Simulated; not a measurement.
# Ta2P2, r2SCAN: a self-consistent calculation at fixed positions

Program: an electronic-structure code (development build), plane waves with its own PAW datasets. The cell is strained, with displaced atoms. It was generated, and needn't be a real material.

## Input

Lengths are in Å, energies in eV and positions fractional. Keys for the starting density, mixing and convergence are left out.

```yaml
crystal:
  lattice:
    - [0.001097, 3.313322, -0.006076]
    - [3.326556, 0.001097, -0.007634]
    - [1.676882, 1.6676, -5.666883]
  atoms:
    - { symbol: Ta, position: [0.946048, 0.975447, 3.1e-05] }
    - { symbol: Ta, position: [0.780021, 0.279238, 0.507455] }
    - { symbol: P, position: [0.531343, 0.492586, 0.983482] }
    - { symbol: P, position: [0.247985, 0.75563, 0.519588] }
kpoints:
  mp_grid: { grid: [6, 6, 3], shift: [0.0, 0.5, 0.5] }
magnetization:
  spin_polarized: false
scf:
  occupations: { method: fermi_dirac }
  lower_state_search: "off"
hamiltonian:
  pseudopotentials: { kind: paw }
  xc: r2scan
basis:
  ecutwfc: 500
```

## Result

- Free energy: -21406.4260 eV per cell, -5351.6065 eV per atom (its zero depends on the PAW datasets)
- Energy extrapolated to zero smearing: -21406.3959 eV per cell
- Valence electrons: 36
- k-points at the start of the run: 54
- Spin: not polarised

Electrons near each atom are the smooth valence density's integral over a sphere (radii in Å: Ta 1.40, P 1.39). The spheres may overlap, only waves up to 11 Å⁻¹ are summed, and the values aren't ionic charges.

| Atom | Electrons |
|---|---|
| Ta 1 | 11.72 |
| Ta 2 | 11.62 |
| P 3 | 5.47 |
| P 4 | 5.33 |

Long-wave Fourier components of the smooth valence density, as the integral over the cell of the density times exp(-iG·r), in electrons:

| h k l | d, Å | Re | Im |
|---|---|---|---|
| 0 0 1 | 5.660 | 0.02 | 1.33 |
| 0 1 1 | 3.196 | 6.33 | 5.68 |
| 0 1 0 | 3.188 | 3.72 | -3.91 |
| 1 0 1 | 3.183 | 3.15 | -2.18 |
| 1 0 0 | 3.177 | 6.04 | 7.73 |
| 0 0 2 | 2.830 | 15.4 | -0.64 |
| 0 1 2 | 2.501 | 2.85 | -3.32 |
| 1 0 2 | 2.494 | 4.91 | 5.61 |
| 0 1 -1 | 2.490 | 4.73 | 4.78 |
| 1 0 -1 | 2.485 | 2.92 | -1.88 |
| 1 1 1 | 2.348 | -0.13 | 4.11 |
| 1 -1 0 | 2.347 | -0.09 | 0.60 |
| 1 1 2 | 2.174 | 8.22 | -0.04 |
| 1 -1 -1 | 2.168 | 9.09 | 0.80 |

This state isn't known to be the ground state.
